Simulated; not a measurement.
# Pt4Yb2, PBE: a self-consistent calculation at fixed positions

Program: an electronic-structure code (development build), plane waves with its own PAW datasets. The cell is strained, with displaced atoms. It was generated, and needn't be a real material.

## Input

Lengths are in Å, energies in eV and positions fractional. Keys for the starting density, mixing and convergence are left out.

```yaml
crystal:
  lattice:
    - [0.02674, 3.57501, 3.587962]
    - [4.029942, -0.185198, 3.7999]
    - [3.817468, 3.574474, 0.027277]
  atoms:
    - { symbol: Pt, position: [0.630155, 0.613506, 0.620318] }
    - { symbol: Pt, position: [0.114995, 0.616, 0.615804] }
    - { symbol: Pt, position: [0.63201, 0.622921, 0.123708] }
    - { symbol: Pt, position: [0.577678, 0.131706, 0.632222] }
    - { symbol: Yb, position: [0.973499, 0.03835, 0.973362] }
    - { symbol: Yb, position: [0.280873, 0.229027, 0.232719] }
kpoints:
  mp_grid: { grid: [4, 4, 4], shift: [0.0, 0.5, 0.5] }
magnetization:
  spin_polarized: false
scf:
  occupations: { method: fermi_dirac }
  lower_state_search: "off"
hamiltonian:
  pseudopotentials: { kind: paw }
  xc: pbe
basis:
  ecutwfc: 420
```

## Result

- Free energy: -77686.8722 eV per cell, -12947.8120 eV per atom (its zero depends on the PAW datasets)
- Energy extrapolated to zero smearing: -77686.7160 eV per cell
- Valence electrons: 120
- k-points at the start of the run: 32
- Spin: not polarised

Electrons near each atom are the smooth valence density's integral over a sphere (radii in Å: Pt 1.40, Yb 1.40). The spheres may overlap, only waves up to 11 Å⁻¹ are summed, and the values aren't ionic charges.

| Atom | Electrons |
|---|---|
| Pt 1 | 17.32 |
| Pt 2 | 17.33 |
| Pt 3 | 17.27 |
| Pt 4 | 17.21 |
| Yb 5 | 22.21 |
| Yb 6 | 22.20 |

Long-wave Fourier components of the smooth valence density, as the integral over the cell of the density times exp(-iG·r), in electrons:

| h k l | d, Å | Re | Im |
|---|---|---|---|
| 0 1 0 | 4.561 | -0.15 | -6.12 |
| 1 1 1 | 4.268 | 2.05 | -0.95 |
| 0 0 1 | 4.241 | 1.35 | 3.20 |
| 1 0 0 | 4.229 | -5.29 | 1.82 |
| 0 1 1 | 3.901 | 4.23 | -5.76 |
| 1 1 0 | 3.672 | -4.66 | -0.70 |
| 1 0 1 | 3.661 | 1.13 | 7.84 |
| 1 2 1 | 2.759 | 30.6 | -0.45 |
| 1 -1 0 | 2.734 | 29.3 | -3.81 |
| 0 1 -1 | 2.657 | 29.0 | -5.36 |
| 1 1 2 | 2.609 | 28.8 | 9.11 |
| 1 0 -1 | 2.596 | 28.5 | -1.47 |
| 2 1 1 | 2.532 | 27.6 | 2.89 |
| 0 2 1 | 2.412 | 19.0 | 21.7 |

This state isn't known to be the ground state.
